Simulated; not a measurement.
# Si2Pt2Th, r2SCAN: a self-consistent calculation at fixed positions

Program: an electronic-structure code (development build), plane waves with its own PAW datasets. The cell is strained, with displaced atoms. It was generated, and needn't be a real material.

## Input

Lengths are in Å, energies in eV and positions fractional. Keys for the starting density, mixing and convergence are left out.

```yaml
crystal:
  lattice:
    - [0.000811, 4.302931, -6.2e-05]
    - [4.303894, 0.000811, 0.000984]
    - [2.151222, 2.151943, -4.948148]
  atoms:
    - { symbol: Si, position: [0.33494, 0.342334, 0.274455] }
    - { symbol: Si, position: [0.619094, 0.645498, 0.771199] }
    - { symbol: Pt, position: [0.764429, 0.186967, 0.493204] }
    - { symbol: Pt, position: [0.24833, 0.767717, 0.519859] }
    - { symbol: Th, position: [0.994523, 0.002633, 0.013872] }
kpoints:
  mp_grid: { grid: [5, 5, 4], shift: [0.5, 0.5, 0.0] }
magnetization:
  spin_polarized: false
scf:
  occupations: { method: fermi_dirac, width: 0.0358 }
  lower_state_search: "off"
hamiltonian:
  pseudopotentials: { kind: paw }
  xc: r2scan
basis:
  ecutwfc: 500
```

## Result

- Free energy: -39600.7864 eV per cell, -7920.1573 eV per atom (its zero depends on the PAW datasets)
- Energy extrapolated to zero smearing: -39600.7819 eV per cell
- Valence electrons: 56
- k-points at the start of the run: 51
- Spin: not polarised

Electrons near each atom are the smooth valence density's integral over a sphere (radii in Å: Si 1.40, Pt 1.40, Th 1.40). The spheres may overlap, only waves up to 11 Å⁻¹ are summed, and the values aren't ionic charges.

| Atom | Electrons |
|---|---|
| Si 1 | 3.95 |
| Si 2 | 3.88 |
| Pt 3 | 17.44 |
| Pt 4 | 17.33 |
| Th 5 | 8.47 |

Long-wave Fourier components of the smooth valence density, as its integral over the cell times exp(-iG·r), in electrons:

| h k l | d, Å | Re | Im |
|---|---|---|---|
| 0 0 1 | 4.949 | -22.0 | 0.55 |
| 0 1 0 | 3.947 | 10.3 | 0.77 |
| 0 1 1 | 3.946 | -6.04 | -1.21 |
| 1 0 1 | 3.946 | 3.80 | -0.39 |
| 1 0 0 | 3.946 | 4.88 | -0.21 |
| 1 1 1 | 3.043 | -15.2 | -1.48 |
| 1 -1 0 | 3.042 | -14.7 | 4.32 |
| 0 1 -1 | 2.619 | 0.63 | -0.18 |
| 1 0 2 | 2.618 | 1.29 | -0.21 |
| 1 0 -1 | 2.618 | 1.11 | 0.60 |
| 0 1 2 | 2.618 | 11.1 | -0.23 |
| 1 1 0 | 2.593 | 20.5 | 1.83 |
| 1 -1 1 | 2.592 | 20.3 | -4.17 |
| 1 1 2 | 2.592 | 20.3 | -0.10 |

This state isn't known to be the ground state.
